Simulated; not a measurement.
# LiPb, a composed functional: a self-consistent calculation at fixed positions

Program: an electronic-structure code (development build), plane waves with its own PAW datasets. The cell is a known structure type with other elements put in, at an estimated volume. It was generated, and needn't be a real material.

## Input

Lengths are in Å, energies in eV and positions fractional. Keys for the starting density, mixing and convergence are left out.

```yaml
crystal:
  lattice:
    - [3.452047, 0.0, 0.0]
    - [0.0, 3.452047, 0.0]
    - [0.0, 0.0, 3.452047]
  atoms:
    - { symbol: Li, position: [0.0, 0.0, 0.0] }
    - { symbol: Pb, position: [0.5, 0.5, 0.5] }
kpoints:
  mp_grid: { grid: [5, 5, 5], shift: [0.5, 0.5, 0.5] }
magnetization:
  spin_polarized: false
scf:
  occupations: { method: fermi_dirac }
  lower_state_search: "off"
hamiltonian:
  pseudopotentials: { kind: paw }
  xc:
    exchange: { pbe: { weight: 1.0, kappa: 0.898, mu: 0.107 } }
    correlation: { pbe: { weight: 1.0, beta: 0.0737 } }
basis:
  ecutwfc: 420
```

## Result

- Free energy: -11907.6564 eV per cell, -5953.8282 eV per atom (its zero depends on the PAW datasets)
- Energy extrapolated to zero smearing: -11907.6407 eV per cell
- Valence electrons: 17
- k-points at the start of the run: 10
- Spin: not polarised

Electrons near each atom are the smooth valence density's integral over a sphere (radii in Å: Li 1.40, Pb 1.40). The spheres may overlap, only waves up to 11 Å⁻¹ are summed, and the values aren't ionic charges.

| Atom | Electrons |
|---|---|
| Li 1 | 2.72 |
| Pb 2 | 12.05 |

Long-wave Fourier components of the smooth valence density, as its integral over the cell times exp(-iG·r), in electrons:

| h k l | d, Å | Re | Im |
|---|---|---|---|
| 0 0 1 | 3.452 | -6.55 | 0.00 |
| 0 1 0 | 3.452 | -6.55 | 0.00 |
| 1 0 0 | 3.452 | -6.55 | 0.00 |
| 0 1 1 | 2.441 | 7.42 | 0.00 |
| 0 1 -1 | 2.441 | 7.42 | 0.00 |
| 1 0 1 | 2.441 | 7.42 | 0.00 |
| 1 0 -1 | 2.441 | 7.42 | 0.00 |
| 1 1 0 | 2.441 | 7.42 | 0.00 |
| 1 -1 0 | 2.441 | 7.42 | 0.00 |
| 1 1 1 | 1.993 | -2.73 | 0.00 |
| 1 1 -1 | 1.993 | -2.73 | 0.00 |
| 1 -1 1 | 1.993 | -2.73 | 0.00 |
| 1 -1 -1 | 1.993 | -2.73 | 0.00 |
| 0 0 2 | 1.726 | 4.56 | 0.00 |

This state isn't known to be the ground state.
